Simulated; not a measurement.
# SBeO4, HSE06: a self-consistent calculation at fixed positions

Program: an electronic-structure code (development build), plane waves with its own PAW datasets. The cell matches entry 1528540 of the Crystallography Open Database, at 1.028 times its volume per atom.

## Input

Lengths are in Å, energies in eV and positions fractional. Keys for the starting density, mixing and convergence are left out.

```yaml
crystal:
  lattice:
    - [0.0, 4.531833, 0.0]
    - [4.531833, 0.0, 0.0]
    - [2.265916, 2.265916, -3.482143]
  atoms:
    - { symbol: S, position: [0.0, 0.0, 0.0] }
    - { symbol: Be, position: [0.75, 0.25, 0.5] }
    - { symbol: O, position: [0.364, 0.002, 0.74] }
    - { symbol: O, position: [0.998, 0.104, 0.26] }
    - { symbol: O, position: [0.896, 0.258, 0.74] }
    - { symbol: O, position: [0.742, 0.636, 0.26] }
kpoints:
  mp_grid: { grid: [3, 3, 3], shift: [0, 0, 0] }
magnetization:
  spin_polarized: false
scf:
  occupations: { method: fermi_dirac }
hamiltonian:
  pseudopotentials: { kind: paw }
  xc: hse06
basis:
  ecutwfc: 420
```

## Result

The hybrid ran on the mesh above. Its free energy and density were then corrected to a 5×5×5 mesh, by adding the change that a PBE run showed between the two meshes.

- Free energy: -3265.2542 eV per cell, -544.2090 eV per atom (its zero depends on the PAW datasets)
- Valence electrons: 32
- k-points at the start of the run: 6
- Spin: not polarised

Electrons near each atom are the smooth valence density's integral over a sphere (radii in Å: S 1.32, Be 1.31, O 0.95). The spheres may overlap, only waves up to 11 Å⁻¹ are summed, and the values aren't ionic charges.

| Atom | Electrons |
|---|---|
| S 1 | 9.45 |
| Be 2 | 5.12 |
| O 3 | 6.00 |
| O 4 | 6.00 |
| O 5 | 6.00 |
| O 6 | 6.00 |

Long-wave Fourier components of the smooth valence density, as its integral over the cell times exp(-iG·r), in electrons:

| h k l | d, Å | Re | Im |
|---|---|---|---|
| 0 1 0 | 3.798 | 8.49 | -5.10 |
| 0 1 1 | 3.798 | 8.49 | 5.10 |
| 1 0 0 | 3.798 | 8.49 | 5.10 |
| 1 0 1 | 3.798 | 8.49 | -5.10 |
| 0 0 1 | 3.482 | 0.87 | 0.00 |
| 1 -1 0 | 3.204 | 3.17 | 0.00 |
| 1 1 1 | 3.204 | 3.17 | 0.00 |
| 1 1 0 | 2.358 | 1.41 | -10.7 |
| 1 1 2 | 2.358 | 1.41 | 10.7 |
| 1 -1 1 | 2.358 | 1.41 | -10.7 |
| 1 -1 -1 | 2.358 | 1.41 | 10.7 |
| 0 2 1 | 2.266 | -5.82 | 0.00 |
| 2 0 1 | 2.266 | -5.82 | 0.00 |
| 0 1 -1 | 2.066 | -3.12 | -2.36 |

This state isn't known to be the ground state.
